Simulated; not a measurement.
# Sc10Pd8Si12, a composed functional: a self-consistent calculation at fixed positions

Program: an electronic-structure code (development build), plane waves with its own PAW datasets. The cell is disordered. It was generated, and needn't be a real material.

## Input

Lengths are in Å, energies in eV and positions fractional. Keys for the starting density, mixing and convergence are left out.

```yaml
crystal:
  lattice:
    - [8.372908, 0.414506, 0.519372]
    - [0.687515, 8.477275, 1.228666]
    - [1.399433, -0.002358, 7.12724]
  atoms:
    - { symbol: Sc, position: [0.06676, 0.131021, 0.690961] }
    - { symbol: Sc, position: [0.817644, 0.169857, 0.044881] }
    - { symbol: Sc, position: [0.250593, 0.388159, 0.726387] }
    - { symbol: Sc, position: [0.073012, 0.78683, 0.7771] }
    - { symbol: Sc, position: [0.720094, 0.993346, 0.427765] }
    - { symbol: Sc, position: [0.367443, 0.632981, 0.881672] }
    - { symbol: Sc, position: [0.615309, 0.499518, 0.239806] }
    - { symbol: Sc, position: [0.355744, 0.693497, 0.474751] }
    - { symbol: Sc, position: [0.873957, 0.285714, 0.37463] }
    - { symbol: Sc, position: [0.495344, 0.312824, 0.999003] }
    - { symbol: Pd, position: [0.172923, 0.411546, 0.108076] }
    - { symbol: Pd, position: [0.703894, 0.162733, 0.723348] }
    - { symbol: Pd, position: [0.879256, 0.699537, 0.541185] }
    - { symbol: Pd, position: [0.688542, 0.640198, 0.873809] }
    - { symbol: Pd, position: [0.947465, 0.491608, 0.93874] }
    - { symbol: Pd, position: [0.404487, 0.277895, 0.3905] }
    - { symbol: Pd, position: [0.13598, 0.642859, 0.288897] }
    - { symbol: Pd, position: [0.963208, 0.873941, 0.139806] }
    - { symbol: Si, position: [0.781742, 0.891092, 0.757905] }
    - { symbol: Si, position: [0.881689, 0.61233, 0.227569] }
    - { symbol: Si, position: [0.626433, 0.446326, 0.659093] }
    - { symbol: Si, position: [0.585422, 0.881218, 0.024178] }
    - { symbol: Si, position: [0.499329, 0.053529, 0.230889] }
    - { symbol: Si, position: [0.891896, 0.420676, 0.660972] }
    - { symbol: Si, position: [0.186988, 0.132413, 0.162418] }
    - { symbol: Si, position: [0.590114, 0.745432, 0.600701] }
    - { symbol: Si, position: [0.328236, 0.823027, 0.134318] }
    - { symbol: Si, position: [0.256935, 0.989571, 0.416752] }
    - { symbol: Si, position: [0.327703, 0.017935, 0.894951] }
    - { symbol: Si, position: [0.123698, 0.377644, 0.444563] }
kpoints:
  mp_grid: { grid: [3, 2, 3], shift: [0.0, 0.0, 0.5] }
magnetization:
  spin_polarized: false
scf:
  occupations: { method: fermi_dirac }
  lower_state_search: "off"
hamiltonian:
  pseudopotentials: { kind: paw }
  xc: { exchange: { pbe: 0.6, slater: 0.4 }, correlation: vwn5 }
basis:
  ecutwfc: 420
```

## Result

- Free energy: -84531.8680 eV per cell, -2817.7289 eV per atom (its zero depends on the PAW datasets)
- Energy extrapolated to zero smearing: -84531.5182 eV per cell
- Valence electrons: 302
- k-points at the start of the run: 10
- Spin: not polarised

Electrons near each atom are the smooth valence density's integral over a sphere (radii in Å: Sc 1.40, Pd 1.40, Si 1.40). The spheres may overlap, only waves up to 11 Å⁻¹ are summed, and the values aren't ionic charges.

| Atom | Electrons |
|---|---|
| Sc 1 | 9.81 |
| Sc 2 | 9.69 |
| Sc 3 | 9.77 |
| Sc 4 | 9.72 |
| Sc 5 | 9.88 |
| Sc 6 | 9.93 |
| Sc 7 | 9.76 |
| Sc 8 | 9.93 |
| Sc 9 | 9.91 |
| Sc 10 | 9.92 |
| Pd 11 | 17.82 |
| Pd 12 | 17.62 |
| Pd 13 | 17.83 |
| Pd 14 | 17.88 |
| Pd 15 | 17.71 |
| Pd 16 | 17.55 |
| Pd 17 | 17.86 |
| Pd 18 | 17.44 |
| Si 19 | 4.10 |
| Si 20 | 3.77 |
| Si 21 | 3.74 |
| Si 22 | 3.91 |
| Si 23 | 4.02 |
| Si 24 | 4.06 |
| Si 25 | 3.70 |
| Si 26 | 3.86 |
| Si 27 | 4.00 |
| Si 28 | 3.79 |
| Si 29 | 3.50 |
| Si 30 | 4.17 |

Long-wave Fourier components of the smooth valence density, as its integral over the cell times exp(-iG·r), in electrons:

| h k l | d, Å | Re | Im |
|---|---|---|---|
| 0 1 0 | 8.444 | -42.6 | 3.00 |
| 1 0 0 | 8.084 | 30.1 | 13.0 |
| 0 0 1 | 6.972 | 11.7 | -3.50 |
| 1 1 0 | 6.164 | -5.49 | 44.7 |
| 1 0 1 | 6.032 | -17.0 | -4.21 |
| 0 1 1 | 5.743 | -19.9 | 2.39 |
| 1 -1 0 | 5.561 | 0.53 | -1.97 |
| 1 1 1 | 5.405 | 23.6 | -10.8 |
| 0 1 -1 | 5.072 | -15.2 | -3.52 |
| 1 0 -1 | 4.753 | 33.3 | 5.61 |
| 1 -1 1 | 4.527 | -5.12 | 7.78 |
| 0 2 0 | 4.222 | -25.4 | -16.7 |
| 1 -1 -1 | 4.188 | 5.66 | -1.33 |
| 1 1 -1 | 4.097 | -21.4 | -9.33 |

This state isn't known to be the ground state.
